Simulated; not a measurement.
# Ba2O6MnW, r2SCAN: a self-consistent calculation at fixed positions

Program: an electronic-structure code (development build), plane waves with its own PAW datasets. The cell is a slab in vacuum. It was generated, and needn't be a real material.

## Input

Lengths are in Å, energies in eV and positions fractional. Keys for the starting density, mixing and convergence are left out.

```yaml
crystal:
  lattice:
    - [5.627814, 0.0, 0.0]
    - [2.793289, -4.915569, 0.0]
    - [0.0, 0.0, 17.694209]
  atoms:
    - { symbol: Ba, position: [0.29206, 0.289622, 0.03375] }
    - { symbol: Ba, position: [0.964151, 0.959521, 0.165729] }
    - { symbol: O, position: [0.291119, 0.788492, 0.035055] }
    - { symbol: O, position: [0.796962, 0.29784, 0.031593] }
    - { symbol: O, position: [0.963224, 0.450557, 0.167883] }
    - { symbol: O, position: [0.467441, 0.953414, 0.167569] }
    - { symbol: O, position: [0.466821, 0.45508, 0.165588] }
    - { symbol: O, position: [0.788568, 0.786227, 0.032516] }
    - { symbol: Mn, position: [0.300573, 0.288213, 0.236459], spin: 4.5 }
    - { symbol: W, position: [0.623481, 0.623673, 0.100659], spin: 1.0 }
kpoints:
  mp_grid: { grid: [4, 4, 1], shift: [0.5, 0.0, 0.0] }
magnetization:
  spin_polarized: true
scf:
  occupations: { method: fermi_dirac }
hamiltonian:
  pseudopotentials: { kind: paw }
  xc: r2scan
basis:
  ecutwfc: 500
```

## Result

- Free energy: -29647.8967 eV per cell, -2964.7897 eV per atom (its zero depends on the PAW datasets)
- Energy extrapolated to zero smearing: -29647.8588 eV per cell
- Valence electrons: 85
- k-points at the start of the run: 8
- Spin: collinear
- Total spin moment of the cell: about 5.0 μB

Electrons near each atom are the smooth valence density's integral over a sphere (radii in Å: Ba 1.40, O 0.95, Mn 1.40, W 1.40). The spheres may overlap, only waves up to 11 Å⁻¹ are summed, and the values aren't ionic charges. The spin moments are the program's own, from other spheres that don't overlap.

| Atom | Electrons | Spin moment, μB |
|---|---|---|
| Ba 1 | 7.36 | 0.00 |
| Ba 2 | 7.38 | 0.01 |
| O 3 | 5.61 | -0.02 |
| O 4 | 5.60 | -0.06 |
| O 5 | 5.71 | 0.05 |
| O 6 | 5.73 | 0.04 |
| O 7 | 5.75 | 0.04 |
| O 8 | 5.60 | -0.07 |
| Mn 9 | 14.11 | 3.92 |
| W 10 | 12.84 | 0.03 |

Long-wave Fourier components of the smooth valence density, as the integral over the cell of the density times exp(-iG·r), in electrons:

| h k l | d, Å | Re | Im |
|---|---|---|---|
| 0 0 1 | 17.694 | 53.2 | -52.3 |
| 0 0 2 | 8.847 | 0.94 | -48.1 |
| 0 0 3 | 5.898 | -11.6 | -12.2 |
| 0 1 0 | 4.916 | -10.2 | -5.53 |
| 1 0 0 | 4.893 | -10.7 | -4.92 |
| 1 1 0 | 4.875 | -10.5 | -3.93 |
| 0 1 1 | 4.736 | -14.2 | 11.1 |
| 0 1 -1 | 4.736 | 1.74 | -2.57 |
| 1 0 1 | 4.716 | -13.5 | 12.2 |
| 1 0 -1 | 4.716 | 1.68 | -3.37 |
| 1 1 1 | 4.700 | -0.59 | 2.30 |
| 1 1 -1 | 4.700 | -1.41 | -17.9 |
| 0 0 4 | 4.424 | 7.45 | 1.40 |
| 0 1 2 | 4.297 | 4.51 | 20.4 |

This state isn't known to be the ground state.
